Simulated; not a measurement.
# Tl6Tm2S8Rh4, PBE: a self-consistent calculation at fixed positions

Program: an electronic-structure code (development build), plane waves with its own PAW datasets. The cell is a stack of two films. It was generated, and needn't be a real material.

## Input

Lengths are in Å, energies in eV and positions fractional. Keys for the starting density, mixing and convergence are left out.

```yaml
crystal:
  lattice:
    - [6.122566, -0.03952, 0.095288]
    - [-0.033258, 5.128598, -0.004007]
    - [0.202045, -0.010096, 12.884078]
  atoms:
    - { symbol: Tl, position: [0.948492, 0.553317, 0.190262] }
    - { symbol: Tl, position: [0.440465, 0.566592, 0.440036] }
    - { symbol: Tl, position: [0.69759, 0.066993, 0.065615] }
    - { symbol: Tl, position: [0.191787, 0.061948, 0.312554] }
    - { symbol: Tl, position: [0.443203, 0.563697, 0.188424] }
    - { symbol: Tl, position: [0.942216, 0.561483, 0.439533] }
    - { symbol: Tm, position: [0.200455, 0.06336, 0.059782] }
    - { symbol: Tm, position: [0.696582, 0.060462, 0.31367] }
    - { symbol: S, position: [0.27466, 0.213246, 0.591388] }
    - { symbol: S, position: [0.771209, 0.952193, 0.696108] }
    - { symbol: S, position: [0.513156, 0.7161, 0.913173] }
    - { symbol: S, position: [0.01269, 0.456986, 0.806086] }
    - { symbol: S, position: [0.511567, 0.456267, 0.69578] }
    - { symbol: S, position: [0.017924, 0.713958, 0.592323] }
    - { symbol: S, position: [0.274719, 0.967403, 0.808501] }
    - { symbol: S, position: [0.778065, 0.204596, 0.913251] }
    - { symbol: Rh, position: [0.893066, 0.830206, 0.859055] }
    - { symbol: Rh, position: [0.400161, 0.338791, 0.858802] }
    - { symbol: Rh, position: [0.902029, 0.334918, 0.64192] }
    - { symbol: Rh, position: [0.393633, 0.832294, 0.641824] }
kpoints:
  mp_grid: { grid: [3, 4, 2], shift: [0.0, 0.0, 0.0] }
magnetization:
  spin_polarized: false
scf:
  occupations: { method: fermi_dirac }
  lower_state_search: "off"
hamiltonian:
  pseudopotentials: { kind: paw }
  xc: pbe
basis:
  ecutwfc: 420
```

## Result

- Free energy: -127314.1262 eV per cell, -6365.7063 eV per atom (its zero depends on the PAW datasets)
- Energy extrapolated to zero smearing: -127313.6414 eV per cell
- Valence electrons: 240
- k-points at the start of the run: 14
- Spin: not polarised

Electrons near each atom are the smooth valence density's integral over a sphere (radii in Å: Tl 1.40, Tm 1.40, S 1.32, Rh 1.40). The spheres may overlap, only waves up to 11 Å⁻¹ are summed, and the values aren't ionic charges.

| Atom | Electrons |
|---|---|
| Tl 1 | 11.33 |
| Tl 2 | 11.33 |
| Tl 3 | 11.71 |
| Tl 4 | 11.38 |
| Tl 5 | 11.32 |
| Tl 6 | 11.60 |
| Tm 7 | 20.84 |
| Tm 8 | 20.86 |
| S 9 | 5.48 |
| S 10 | 5.55 |
| S 11 | 5.50 |
| S 12 | 5.60 |
| S 13 | 5.60 |
| S 14 | 5.84 |
| S 15 | 5.60 |
| S 16 | 5.89 |
| Rh 17 | 16.74 |
| Rh 18 | 16.76 |
| Rh 19 | 16.72 |
| Rh 20 | 16.66 |

Long-wave Fourier components of the smooth valence density, as its integral over the cell times exp(-iG·r), in electrons:

| h k l | d, Å | Re | Im |
|---|---|---|---|
| 0 0 1 | 12.879 | 5.38 | 7.30 |
| 0 0 2 | 6.440 | -18.7 | 0.44 |
| 1 0 0 | 6.120 | 0.10 | -0.78 |
| 1 0 1 | 5.596 | 4.48 | -4.75 |
| 1 0 -1 | 5.462 | -6.01 | -7.98 |
| 0 1 0 | 5.128 | 16.8 | -7.21 |
| 0 1 -1 | 4.766 | 29.5 | 1.01 |
| 0 1 1 | 4.762 | 19.1 | -22.5 |
| 1 0 2 | 4.507 | -12.0 | -19.0 |
| 1 0 -2 | 4.369 | 19.2 | -6.99 |
| 0 0 3 | 4.293 | 12.8 | 8.10 |
| 0 1 -2 | 4.014 | 1.29 | -0.59 |
| 0 1 2 | 4.009 | -0.13 | 0.62 |
| 1 -1 0 | 3.956 | -0.50 | 1.40 |

This state isn't known to be the ground state.
